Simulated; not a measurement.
# Tm2Te8Cl2, a composed functional: a self-consistent calculation at fixed positions

Program: an electronic-structure code (development build), plane waves with its own PAW datasets. The cell is a known structure type with other elements put in, then strained and with its atoms displaced. It was generated, and needn't be a real material.

## Input

Lengths are in Å, energies in eV and positions fractional. Keys for the starting density, mixing and convergence are left out.

```yaml
crystal:
  lattice:
    - [6.702128, -0.092404, -0.050279]
    - [-0.092404, 6.732831, -0.012404]
    - [-0.068881, -0.016993, 9.028027]
  atoms:
    - { symbol: Tm, position: [0.239531, 0.251015, 0.498126] }
    - { symbol: Tm, position: [0.76815, 0.750466, 0.501427] }
    - { symbol: Te, position: [0.604735, 0.110266, 0.314982] }
    - { symbol: Te, position: [0.395343, 0.658404, 0.319225] }
    - { symbol: Te, position: [0.901373, 0.394212, 0.312981] }
    - { symbol: Te, position: [0.14101, 0.903352, 0.272337] }
    - { symbol: Te, position: [0.589852, 0.38922, 0.686498] }
    - { symbol: Te, position: [0.39798, 0.886722, 0.696939] }
    - { symbol: Te, position: [0.91579, 0.095972, 0.696691] }
    - { symbol: Te, position: [0.100644, 0.600421, 0.711209] }
    - { symbol: Cl, position: [0.29822, 0.237002, 0.98014] }
    - { symbol: Cl, position: [0.745002, 0.736552, 0.022851] }
kpoints:
  mp_grid: { grid: [3, 3, 2], shift: [0.0, 0.0, 0.0] }
magnetization:
  spin_polarized: false
scf:
  occupations: { method: fermi_dirac }
  lower_state_search: standard
hamiltonian:
  pseudopotentials: { kind: paw }
  xc: { exchange: r2scan, correlation: pbesol }
basis:
  ecutwfc: 500
```

## Result

- Free energy: -84079.2239 eV per cell, -7006.6020 eV per atom (its zero depends on the PAW datasets)
- Energy extrapolated to zero smearing: -84078.8274 eV per cell
- Valence electrons: 188
- k-points at the start of the run: 10
- Spin: not polarised

Electrons near each atom are the smooth valence density's integral over a sphere (radii in Å: Tm 1.40, Te 1.40, Cl 1.28). The spheres may overlap, only waves up to 11 Å⁻¹ are summed, and the values aren't ionic charges.

| Atom | Electrons |
|---|---|
| Tm 1 | 20.83 |
| Tm 2 | 20.81 |
| Te 3 | 14.07 |
| Te 4 | 14.19 |
| Te 5 | 14.12 |
| Te 6 | 14.18 |
| Te 7 | 14.01 |
| Te 8 | 14.02 |
| Te 9 | 14.05 |
| Te 10 | 14.06 |
| Cl 11 | 6.08 |
| Cl 12 | 6.08 |

Long-wave Fourier components of the smooth valence density, as its integral over the cell times exp(-iG·r), in electrons:

| h k l | d, Å | Re | Im |
|---|---|---|---|
| 0 0 1 | 9.027 | -69.2 | 0.52 |
| 0 1 0 | 6.731 | 3.63 | 2.57 |
| 1 0 0 | 6.700 | 0.13 | -4.53 |
| 1 0 -1 | 5.420 | -1.17 | -2.97 |
| 0 1 -1 | 5.407 | -1.35 | 5.58 |
| 0 1 1 | 5.386 | 3.67 | -1.90 |
| 1 0 1 | 5.341 | -0.37 | 0.09 |
| 1 -1 0 | 4.815 | 7.69 | -2.63 |
| 1 1 0 | 4.684 | -12.9 | -5.29 |
| 0 0 2 | 4.514 | -26.8 | 0.58 |
| 1 -1 -1 | 4.263 | -12.4 | -11.4 |
| 1 -1 1 | 4.234 | -14.9 | 2.86 |
| 1 1 -1 | 4.181 | 23.5 | 1.79 |
| 1 1 1 | 4.135 | 8.48 | 2.51 |

This state isn't known to be the ground state.
